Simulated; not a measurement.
# Tm4Ga4Ge4, PBE: a self-consistent calculation at fixed positions

Program: an electronic-structure code (development build), plane waves with its own PAW datasets. The cell is a known structure type with other elements put in, then strained and with its atoms displaced. It was generated, and needn't be a real material.

## Input

Lengths are in Å, energies in eV and positions fractional. Keys for the starting density, mixing and convergence are left out.

```yaml
crystal:
  lattice:
    - [4.033977, -0.029403, -0.028068]
    - [-2.042452, 3.6189, 0.094858]
    - [-0.115027, 0.382479, 16.289753]
  atoms:
    - { symbol: Tm, position: [0.012274, 0.062117, 0.241941] }
    - { symbol: Tm, position: [0.997076, 0.038011, 0.738934] }
    - { symbol: Ga, position: [0.295707, 0.642121, 0.15575] }
    - { symbol: Ga, position: [0.690983, 0.317555, 0.653589] }
    - { symbol: Ga, position: [0.316366, 0.623097, 0.34709] }
    - { symbol: Ga, position: [0.609778, 0.270539, 0.856899] }
    - { symbol: Ge, position: [0.355463, 0.675441, 0.62953] }
    - { symbol: Ge, position: [0.591478, 0.237434, 0.119689] }
    - { symbol: Ge, position: [0.322216, 0.637775, 0.88093] }
    - { symbol: Ge, position: [0.646338, 0.29862, 0.389175] }
    - { symbol: Tm, position: [0.983993, 0.998709, 0.001229] }
    - { symbol: Tm, position: [0.986596, 0.029337, 0.498804] }
kpoints:
  mp_grid: { grid: [5, 5, 2], shift: [0.5, 0.0, 0.0] }
magnetization:
  spin_polarized: false
scf:
  occupations: { method: fermi_dirac }
  lower_state_search: "off"
hamiltonian:
  pseudopotentials: { kind: paw }
  xc: pbe
basis:
  ecutwfc: 420
```

## Result

- Free energy: -83961.7938 eV per cell, -6996.8161 eV per atom (its zero depends on the PAW datasets)
- Energy extrapolated to zero smearing: -83961.1203 eV per cell
- Valence electrons: 200
- k-points at the start of the run: 26
- Spin: not polarised

Electrons near each atom are the smooth valence density's integral over a sphere (radii in Å: Tm 1.40, Ga 1.40, Ge 1.40). The spheres may overlap, only waves up to 11 Å⁻¹ are summed, and the values aren't ionic charges.

| Atom | Electrons |
|---|---|
| Tm 1 | 21.13 |
| Tm 2 | 21.10 |
| Ga 3 | 12.53 |
| Ga 4 | 12.53 |
| Ga 5 | 12.33 |
| Ga 6 | 12.34 |
| Ge 7 | 13.29 |
| Ge 8 | 13.32 |
| Ge 9 | 13.21 |
| Ge 10 | 13.19 |
| Tm 11 | 20.87 |
| Tm 12 | 20.88 |

Long-wave Fourier components of the smooth valence density, as its integral over the cell times exp(-iG·r), in electrons:

| h k l | d, Å | Re | Im |
|---|---|---|---|
| 0 0 1 | 16.276 | 0.20 | 0.20 |
| 0 0 2 | 8.138 | -12.2 | -4.77 |
| 0 0 3 | 5.425 | 1.78 | -0.97 |
| 0 0 4 | 4.069 | -4.47 | 17.0 |
| 0 1 0 | 3.601 | 34.3 | -21.3 |
| 0 1 1 | 3.550 | 1.88 | 2.50 |
| 1 -1 0 | 3.540 | 24.0 | 20.1 |
| 1 0 0 | 3.498 | 23.8 | -4.57 |
| 1 -1 -1 | 3.484 | -3.08 | -3.78 |
| 0 1 -1 | 3.483 | 4.74 | 1.54 |
| 1 -1 1 | 3.435 | 2.50 | -4.11 |
| 1 0 1 | 3.428 | -10.3 | -5.93 |
| 1 0 -1 | 3.413 | 4.67 | -3.44 |
| 0 1 2 | 3.350 | 8.63 | -3.02 |

This state isn't known to be the ground state.
